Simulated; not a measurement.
# SnCoS4Cu2, r2SCAN: a self-consistent calculation at fixed positions

Program: an electronic-structure code (development build), plane waves with its own PAW datasets. The cell is strained, with displaced atoms. It was generated, and needn't be a real material.

## Input

Lengths are in Å, energies in eV and positions fractional. Keys for the starting density, mixing and convergence are left out.

```yaml
crystal:
  lattice:
    - [-0.002172, 5.389533, -0.018263]
    - [5.435904, -0.002172, -0.005067]
    - [2.721932, 2.711939, -5.415627]
  atoms:
    - { symbol: Sn, position: [0.511922, 0.52091, 0.974874] }
    - { symbol: Co, position: [0.991277, 0.995741, 0.021414] }
    - { symbol: S, position: [0.420601, 0.367588, 0.71951] }
    - { symbol: S, position: [0.644746, 0.127821, 0.250498] }
    - { symbol: S, position: [0.865337, 0.894399, 0.736428] }
    - { symbol: S, position: [0.076342, 0.638822, 0.261489] }
    - { symbol: Cu, position: [0.73722, 0.220076, 0.49831] }
    - { symbol: Cu, position: [0.276493, 0.762082, 0.469283] }
kpoints:
  mp_grid: { grid: [4, 4, 4], shift: [0.5, 0.5, 0.5] }
magnetization:
  spin_polarized: true
scf:
  occupations: { method: fermi_dirac, width: 0.0141 }
hamiltonian:
  pseudopotentials: { kind: paw }
  xc: r2scan
basis:
  ecutwfc: 500
```

## Result

- Free energy: -28058.6342 eV per cell, -3507.3293 eV per atom (its zero depends on the PAW datasets)
- Energy extrapolated to zero smearing: -28058.6342 eV per cell
- Valence electrons: 93
- k-points at the start of the run: 32
- Spin: collinear
- Total spin moment of the cell: about 3.0 μB

Electrons near each atom are the smooth valence density's integral over a sphere (radii in Å: Sn 1.40, Co 1.39, S 1.32, Cu 1.40). The spheres may overlap, only waves up to 11 Å⁻¹ are summed, and the values aren't ionic charges. The spin moments are the program's own, from other spheres that don't overlap.

| Atom | Electrons | Spin moment, μB |
|---|---|---|
| Sn 1 | 12.36 | 0.01 |
| Co 2 | 16.51 | 2.23 |
| S 3 | 5.52 | 0.06 |
| S 4 | 5.59 | 0.06 |
| S 5 | 5.57 | 0.05 |
| S 6 | 5.48 | 0.07 |
| Cu 7 | 19.15 | 0.08 |
| Cu 8 | 18.51 | 0.08 |

Long-wave Fourier components of the smooth valence density, as the integral over the cell of the density times exp(-iG·r), in electrons:

| h k l | d, Å | Re | Im |
|---|---|---|---|
| 0 0 1 | 5.404 | -9.66 | -3.86 |
| 0 1 1 | 4.860 | 3.69 | -1.66 |
| 0 1 0 | 4.853 | 9.25 | 1.76 |
| 1 0 1 | 4.836 | 5.49 | -3.84 |
| 1 0 0 | 4.810 | 0.07 | 4.41 |
| 1 -1 0 | 3.829 | -8.39 | 2.55 |
| 1 1 1 | 3.826 | -8.07 | -4.72 |
| 1 1 2 | 3.131 | 50.3 | -6.35 |
| 1 -1 1 | 3.129 | 49.4 | 11.5 |
| 1 -1 -1 | 3.119 | 49.7 | -15.3 |
| 1 1 0 | 3.113 | 50.1 | 10.8 |
| 0 1 2 | 3.006 | 1.53 | -4.68 |
| 1 0 2 | 3.005 | 5.85 | -5.15 |
| 0 1 -1 | 3.000 | -1.96 | 4.55 |

This state isn't known to be the ground state.
